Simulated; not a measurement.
# Zn, PBE: a self-consistent calculation at fixed positions

Program: an electronic-structure code (development build), plane waves with its own PAW datasets. The system is an isolated atom, molecule or cluster in a periodic box.

## Input

Lengths are in Å, energies in eV and positions fractional. Keys for the starting density, mixing and convergence are left out.

```yaml
crystal:
  lattice:
    - [8.57422, 0.0, 0.0]
    - [0.0, 8.400799, 0.0]
    - [0.0, 0.0, 11.319875]
  atoms:
    - { symbol: Zn, position: [0.750654, 0.947584, 0.130896] }
kpoints:
  mp_grid: { grid: [1, 1, 1], shift: [0.0, 0.0, 0.0] }
magnetization:
  spin_polarized: false
scf:
  occupations: { method: fermi_dirac }
  lower_state_search: "off"
hamiltonian:
  pseudopotentials: { kind: paw }
  xc: pbe
basis:
  ecutwfc: 420
```

## Result

- Free energy: -3317.9312 eV per cell, -3317.9312 eV per atom (its zero depends on the PAW datasets)
- Energy extrapolated to zero smearing: -3317.9312 eV per cell
- Valence electrons: 12
- k-points at the start of the run: 1
- Spin: not polarised

Electrons near each atom are the smooth valence density's integral over a sphere (radii in Å: Zn 1.40). The spheres may overlap, only waves up to 11 Å⁻¹ are summed, and the values aren't ionic charges.

| Atom | Electrons |
|---|---|
| Zn 1 | 10.82 |

Long-wave Fourier components of the smooth valence density, as its integral over the cell times exp(-iG·r), in electrons:

| h k l | d, Å | Re | Im |
|---|---|---|---|
| 0 0 1 | 11.320 | 7.90 | -8.51 |
| 1 0 0 | 8.574 | 0.05 | 11.3 |
| 0 1 0 | 8.401 | 10.7 | 3.66 |
| 1 0 1 | 6.835 | 8.11 | 7.46 |
| 1 0 -1 | 6.835 | -8.04 | 7.53 |
| 0 1 1 | 6.746 | 9.68 | -5.20 |
| 0 1 -1 | 6.746 | 4.47 | 10.0 |
| 1 1 0 | 6.001 | -3.44 | 10.2 |
| 1 -1 0 | 6.001 | 3.52 | 10.2 |
| 0 0 2 | 5.660 | -0.79 | -10.6 |
| 1 1 1 | 5.302 | 5.00 | 9.20 |
| 1 1 -1 | 5.302 | -9.56 | 4.30 |
| 1 -1 1 | 5.302 | 9.59 | 4.22 |
| 1 -1 -1 | 5.302 | -4.92 | 9.24 |

This state isn't known to be the ground state.
